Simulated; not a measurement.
# Ca8In4, a composed functional: a self-consistent calculation at fixed positions

Program: an electronic-structure code (development build), plane waves with its own PAW datasets. The cell is strained, with displaced atoms. It was generated, and needn't be a real material.

## Input

Lengths are in Å, energies in eV and positions fractional. Keys for the starting density, mixing and convergence are left out.

```yaml
crystal:
  lattice:
    - [7.245341, -0.002399, -0.001288]
    - [-0.001771, 5.346347, -0.003495]
    - [-0.001768, -0.0065, 9.952897]
  atoms:
    - { symbol: Ca, position: [0.020279, 0.26145, 0.694505] }
    - { symbol: Ca, position: [0.480834, 0.760037, 0.227267] }
    - { symbol: Ca, position: [0.55034, 0.274174, 0.786864] }
    - { symbol: Ca, position: [0.939646, 0.768886, 0.270427] }
    - { symbol: In, position: [0.219454, 0.236862, 0.396434] }
    - { symbol: In, position: [0.281695, 0.785709, 0.880917] }
    - { symbol: In, position: [0.738192, 0.24562, 0.114843] }
    - { symbol: In, position: [0.790804, 0.749529, 0.614076] }
    - { symbol: Ca, position: [0.170567, 0.24847, 0.089403] }
    - { symbol: Ca, position: [0.33067, 0.756181, 0.551369] }
    - { symbol: Ca, position: [0.67095, 0.273291, 0.449157] }
    - { symbol: Ca, position: [0.829354, 0.770564, 0.93694] }
kpoints:
  mp_grid: { grid: [3, 4, 2], shift: [0.5, 0.0, 0.0] }
magnetization:
  spin_polarized: false
scf:
  occupations: { method: fermi_dirac, width: 0.0327 }
  lower_state_search: "off"
hamiltonian:
  pseudopotentials: { kind: paw }
  xc: { exchange: { slater: 0.1, b88: 0.9 }, correlation: pbe }
basis:
  ecutwfc: 420
```

## Result

- Free energy: -36903.4964 eV per cell, -3075.2914 eV per atom (its zero depends on the PAW datasets)
- Energy extrapolated to zero smearing: -36903.4801 eV per cell
- Valence electrons: 132
- k-points at the start of the run: 14
- Spin: not polarised

Electrons near each atom are the smooth valence density's integral over a sphere (radii in Å: Ca 1.40, In 1.40). The spheres may overlap, only waves up to 11 Å⁻¹ are summed, and the values aren't ionic charges.

| Atom | Electrons |
|---|---|
| Ca 1 | 8.39 |
| Ca 2 | 8.38 |
| Ca 3 | 8.37 |
| Ca 4 | 8.40 |
| In 5 | 11.51 |
| In 6 | 11.42 |
| In 7 | 11.51 |
| In 8 | 11.50 |
| Ca 9 | 8.41 |
| Ca 10 | 8.42 |
| Ca 11 | 8.43 |
| Ca 12 | 8.42 |

Long-wave Fourier components of the smooth valence density, as its integral over the cell times exp(-iG·r), in electrons:

| h k l | d, Å | Re | Im |
|---|---|---|---|
| 0 0 1 | 9.953 | -2.94 | -1.12 |
| 1 0 0 | 7.245 | 1.80 | 3.90 |
| 1 0 -1 | 5.859 | 2.20 | 2.30 |
| 1 0 1 | 5.857 | 1.18 | 1.43 |
| 0 1 0 | 5.346 | 3.51 | -0.21 |
| 0 0 2 | 4.976 | -0.17 | -3.50 |
| 0 1 -1 | 4.712 | 12.0 | 2.80 |
| 0 1 1 | 4.707 | -6.25 | 0.10 |
| 1 -1 0 | 4.303 | 1.87 | -1.62 |
| 1 1 0 | 4.301 | 0.93 | -4.63 |
| 1 0 -2 | 4.103 | -17.5 | 4.25 |
| 1 0 2 | 4.101 | 17.5 | -8.15 |
| 1 -1 1 | 3.951 | -3.91 | -3.76 |
| 1 1 -1 | 3.950 | 8.08 | -1.04 |

This state isn't known to be the ground state.
